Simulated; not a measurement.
# Mg4Si4Ce2, PBE: a self-consistent calculation at fixed positions

Program: an electronic-structure code (development build), plane waves with its own PAW datasets. The cell is strained, with displaced atoms. It was generated, and needn't be a real material.

## Input

Lengths are in Å, energies in eV and positions fractional. Keys for the starting density, mixing and convergence are left out.

```yaml
crystal:
  lattice:
    - [8.372305, -0.022373, -0.002173]
    - [-0.011186, 4.214215, 0.007071]
    - [-0.001474, 0.009592, 5.70168]
  atoms:
    - { symbol: Mg, position: [0.998507, 0.541969, 0.47771] }
    - { symbol: Mg, position: [0.495918, 0.440434, 0.524972] }
    - { symbol: Mg, position: [0.250796, 0.980713, 0.520441] }
    - { symbol: Mg, position: [0.758697, 0.973427, 0.468717] }
    - { symbol: Si, position: [0.237583, 0.526226, 0.264139] }
    - { symbol: Si, position: [0.755182, 0.535401, 0.276058] }
    - { symbol: Si, position: [0.25138, 0.506159, 0.794465] }
    - { symbol: Si, position: [0.745044, 0.514413, 0.758401] }
    - { symbol: Ce, position: [0.01326, 0.954051, 0.974806] }
    - { symbol: Ce, position: [0.492565, 0.019931, 0.008509] }
kpoints:
  mp_grid: { grid: [2, 4, 3], shift: [0.5, 0.5, 0.0] }
magnetization:
  spin_polarized: false
scf:
  occupations: { method: fermi_dirac }
  lower_state_search: "off"
hamiltonian:
  pseudopotentials: { kind: paw }
  xc: pbe
basis:
  ecutwfc: 420
```

## Result

- Free energy: -23390.5165 eV per cell, -2339.0517 eV per atom (its zero depends on the PAW datasets)
- Energy extrapolated to zero smearing: -23390.2677 eV per cell
- Valence electrons: 80
- k-points at the start of the run: 12
- Spin: not polarised

Electrons near each atom are the smooth valence density's integral over a sphere (radii in Å: Mg 1.40, Si 1.40, Ce 1.40). The spheres may overlap, only waves up to 11 Å⁻¹ are summed, and the values aren't ionic charges.

| Atom | Electrons |
|---|---|
| Mg 1 | 9.44 |
| Mg 2 | 9.26 |
| Mg 3 | 9.30 |
| Mg 4 | 9.45 |
| Si 5 | 3.44 |
| Si 6 | 3.53 |
| Si 7 | 3.41 |
| Si 8 | 3.32 |
| Ce 9 | 9.31 |
| Ce 10 | 9.28 |

Long-wave Fourier components of the smooth valence density, as its integral over the cell times exp(-iG·r), in electrons:

| h k l | d, Å | Re | Im |
|---|---|---|---|
| 1 0 0 | 8.372 | 0.69 | -1.51 |
| 0 0 1 | 5.702 | -17.0 | 0.42 |
| 1 0 -1 | 4.714 | -3.33 | -0.21 |
| 1 0 1 | 4.712 | 2.18 | -2.85 |
| 0 1 0 | 4.214 | 5.91 | 3.83 |
| 2 0 0 | 4.186 | 5.43 | 0.72 |
| 1 -1 0 | 3.772 | 0.28 | -8.39 |
| 1 1 0 | 3.756 | -0.80 | 6.87 |
| 0 1 1 | 3.394 | 11.0 | -0.59 |
| 0 1 -1 | 3.384 | 8.99 | -0.56 |
| 2 0 -1 | 3.375 | 10.4 | -3.01 |
| 2 0 1 | 3.373 | 10.8 | -0.55 |
| 1 -1 -1 | 3.151 | -3.52 | -0.41 |
| 1 -1 1 | 3.141 | 1.87 | 5.15 |

This state isn't known to be the ground state.
